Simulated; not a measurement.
# CsAs3Zn4, PBE: a self-consistent calculation at fixed positions

Program: an electronic-structure code (development build), plane waves with its own PAW datasets. The cell is a known structure type with other elements put in, then strained and with its atoms displaced. It was generated, and needn't be a real material.

## Input

Lengths are in Å, energies in eV and positions fractional. Keys for the starting density, mixing and convergence are left out.

```yaml
crystal:
  lattice:
    - [4.219394, -0.09989, -0.053111]
    - [-0.09989, 4.303115, -0.017606]
    - [-0.134329, -0.04453, 10.789028]
  atoms:
    - { symbol: Cs, position: [0.006333, 0.985476, 0.496134] }
    - { symbol: As, position: [0.482088, 0.491765, 0.266705] }
    - { symbol: As, position: [0.490261, 0.51801, 0.705764] }
    - { symbol: As, position: [0.975988, 0.975484, 0.011318] }
    - { symbol: Zn, position: [0.019097, 0.481464, 0.154445] }
    - { symbol: Zn, position: [0.506483, 0.013078, 0.149196] }
    - { symbol: Zn, position: [0.965596, 0.523125, 0.850453] }
    - { symbol: Zn, position: [0.522298, 0.005557, 0.849367] }
kpoints:
  mp_grid: { grid: [4, 4, 2], shift: [0.0, 0.5, 0.5] }
magnetization:
  spin_polarized: false
scf:
  occupations: { method: fermi_dirac }
  lower_state_search: "off"
hamiltonian:
  pseudopotentials: { kind: paw }
  xc: pbe
basis:
  ecutwfc: 420
```

## Result

- Free energy: -33517.1983 eV per cell, -4189.6498 eV per atom (its zero depends on the PAW datasets)
- Energy extrapolated to zero smearing: -33517.1907 eV per cell
- Valence electrons: 102
- k-points at the start of the run: 16
- Spin: not polarised

Electrons near each atom are the smooth valence density's integral over a sphere (radii in Å: Cs 1.40, As 1.40, Zn 1.40). The spheres may overlap, only waves up to 11 Å⁻¹ are summed, and the values aren't ionic charges.

| Atom | Electrons |
|---|---|
| Cs 1 | 6.69 |
| As 2 | 14.24 |
| As 3 | 14.02 |
| As 4 | 14.20 |
| Zn 5 | 11.36 |
| Zn 6 | 11.31 |
| Zn 7 | 11.14 |
| Zn 8 | 11.12 |

Long-wave Fourier components of the smooth valence density, as its integral over the cell times exp(-iG·r), in electrons:

| h k l | d, Å | Re | Im |
|---|---|---|---|
| 0 0 1 | 10.786 | 27.8 | -1.83 |
| 0 0 2 | 5.393 | -18.4 | -5.58 |
| 0 1 0 | 4.299 | -7.21 | 2.20 |
| 1 0 0 | 4.215 | -7.52 | 2.21 |
| 0 1 -1 | 4.006 | 15.9 | 0.81 |
| 0 1 1 | 3.981 | 7.59 | 0.43 |
| 1 0 -1 | 3.960 | 15.0 | 4.71 |
| 1 0 1 | 3.893 | 7.26 | 3.01 |
| 0 0 3 | 3.595 | -16.3 | 0.99 |
| 0 1 -2 | 3.377 | 36.1 | -0.09 |
| 1 0 -2 | 3.363 | 37.1 | 0.26 |
| 0 1 2 | 3.347 | 32.6 | 3.66 |
| 1 0 2 | 3.281 | 29.5 | 4.73 |
| 1 -1 0 | 3.083 | 0.58 | 1.51 |

This state isn't known to be the ground state.
